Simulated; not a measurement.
# Si2Ir2Nd, r2SCAN: a self-consistent calculation at fixed positions

Program: an electronic-structure code (development build), plane waves with its own PAW datasets. The cell is strained, with displaced atoms. It was generated, and needn't be a real material.

## Input

Lengths are in Å, energies in eV and positions fractional. Keys for the starting density, mixing and convergence are left out.

```yaml
crystal:
  lattice:
    - [-0.018756, 4.001128, 0.070724]
    - [4.104261, -0.018756, 0.000721]
    - [2.04186, 1.903631, -5.095002]
  atoms:
    - { symbol: Si, position: [0.375806, 0.36553, 0.247096] }
    - { symbol: Si, position: [0.661902, 0.649631, 0.746492] }
    - { symbol: Ir, position: [0.740454, 0.233885, 0.488679] }
    - { symbol: Ir, position: [0.252432, 0.713257, 0.501277] }
    - { symbol: Nd, position: [0.932037, 0.938541, 0.035275] }
kpoints:
  mp_grid: { grid: [5, 5, 4], shift: [0.5, 0.5, 0.0] }
magnetization:
  spin_polarized: false
scf:
  occupations: { method: gaussian, width: 0.0554 }
  lower_state_search: standard
hamiltonian:
  pseudopotentials: { kind: paw }
  xc: r2scan
basis:
  ecutwfc: 500
```

## Result

- Free energy: -32522.8169 eV per cell, -6504.5634 eV per atom (its zero depends on the PAW datasets)
- Energy extrapolated to zero smearing: -32522.8055 eV per cell
- Valence electrons: 56
- k-points at the start of the run: 51
- Spin: not polarised

Electrons near each atom are the smooth valence density's integral over a sphere (radii in Å: Si 1.40, Ir 1.40, Nd 1.40). The spheres may overlap, only waves up to 11 Å⁻¹ are summed, and the values aren't ionic charges.

| Atom | Electrons |
|---|---|
| Si 1 | 4.14 |
| Si 2 | 4.05 |
| Ir 3 | 16.37 |
| Ir 4 | 16.34 |
| Nd 5 | 11.61 |

Long-wave Fourier components of the smooth valence density, as the integral over the cell of the density times exp(-iG·r), in electrons:

| h k l | d, Å | Re | Im |
|---|---|---|---|
| 0 0 1 | 5.128 | -17.9 | -3.19 |
| 0 1 0 | 3.811 | 3.98 | 3.07 |
| 0 1 1 | 3.810 | 6.09 | 1.62 |
| 1 0 0 | 3.771 | 4.48 | 3.77 |
| 1 0 1 | 3.683 | 7.17 | 2.10 |
| 1 -1 0 | 2.878 | -10.9 | 2.88 |
| 1 1 1 | 2.851 | -11.8 | -1.11 |
| 1 0 -1 | 2.644 | 5.37 | 3.17 |
| 0 1 -1 | 2.628 | 7.26 | 3.26 |
| 0 1 2 | 2.626 | 6.50 | -0.25 |
| 0 0 2 | 2.564 | 19.8 | -1.20 |
| 1 0 2 | 2.555 | 3.96 | -0.29 |
| 1 -1 -1 | 2.536 | 21.1 | -1.56 |
| 1 1 0 | 2.519 | 19.2 | 6.78 |

This state isn't known to be the ground state. Spin polarisation was switched off, and a magnetic state may lie much lower.
